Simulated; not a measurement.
# Mn3Pd3As3, PBE: a self-consistent calculation at fixed positions

Program: an electronic-structure code (development build), plane waves with its own PAW datasets. The cell is a known structure type with other elements put in, at an estimated volume. It was generated, and needn't be a real material.

## Input

Lengths are in Å, energies in eV and positions fractional. Keys for the starting density, mixing and convergence are left out.

```yaml
crystal:
  lattice:
    - [6.507377, 0.0, 0.0]
    - [-3.253688, 5.635555, 0.0]
    - [0.0, 0.0, 3.609494]
  atoms:
    - { symbol: Mn, position: [0.594, 0.0, 0.5] }
    - { symbol: Mn, position: [0.406, 0.406, 0.5] }
    - { symbol: Mn, position: [0.0, 0.594, 0.5] }
    - { symbol: Pd, position: [0.257, 0.0, 0.0] }
    - { symbol: Pd, position: [0.743, 0.743, 0.0] }
    - { symbol: Pd, position: [0.0, 0.257, 0.0] }
    - { symbol: As, position: [0.0, 0.0, 0.5] }
    - { symbol: As, position: [0.3333, 0.6667, 0.0] }
    - { symbol: As, position: [0.6667, 0.3333, 0.0] }
kpoints:
  mp_grid: { grid: [3, 3, 5], shift: [0.0, 0.0, 0.0] }
magnetization:
  spin_polarized: false
scf:
  occupations: { method: gaussian, width: 0.1307 }
  lower_state_search: "off"
hamiltonian:
  pseudopotentials: { kind: paw }
  xc: pbe
basis:
  ecutwfc: 420
```

## Result

- Free energy: -47182.0123 eV per cell, -5242.4458 eV per atom (its zero depends on the PAW datasets)
- Energy extrapolated to zero smearing: -47181.9427 eV per cell
- Valence electrons: 144
- k-points at the start of the run: 12
- Spin: not polarised

Electrons near each atom are the smooth valence density's integral over a sphere (radii in Å: Mn 1.40, Pd 1.40, As 1.40). The spheres may overlap, only waves up to 11 Å⁻¹ are summed, and the values aren't ionic charges.

| Atom | Electrons |
|---|---|
| Mn 1 | 14.35 |
| Mn 2 | 14.35 |
| Mn 3 | 14.35 |
| Pd 4 | 17.63 |
| Pd 5 | 17.63 |
| Pd 6 | 17.63 |
| As 7 | 14.64 |
| As 8 | 14.40 |
| As 9 | 14.40 |

Long-wave Fourier components of the smooth valence density, as its integral over the cell times exp(-iG·r), in electrons:

| h k l | d, Å | Re | Im |
|---|---|---|---|
| 0 1 0 | 5.636 | 5.54 | 0.00 |
| 1 0 0 | 5.636 | 5.54 | 0.00 |
| 1 -1 0 | 5.636 | 5.52 | 0.00 |
| 0 0 1 | 3.610 | 16.2 | 0.00 |
| 1 1 0 | 3.254 | 4.18 | -3.54 |
| 1 -2 0 | 3.254 | 4.18 | -3.54 |
| 2 -1 0 | 3.254 | 4.18 | 3.54 |
| 0 1 1 | 3.039 | -2.56 | 0.00 |
| 0 1 -1 | 3.039 | -2.56 | 0.00 |
| 1 0 1 | 3.039 | -2.56 | 0.00 |
| 1 0 -1 | 3.039 | -2.56 | 0.00 |
| 1 -1 1 | 3.039 | -2.57 | 0.00 |
| 1 -1 -1 | 3.039 | -2.57 | 0.00 |
| 0 2 0 | 2.818 | 6.57 | 0.00 |

This state isn't known to be the ground state.
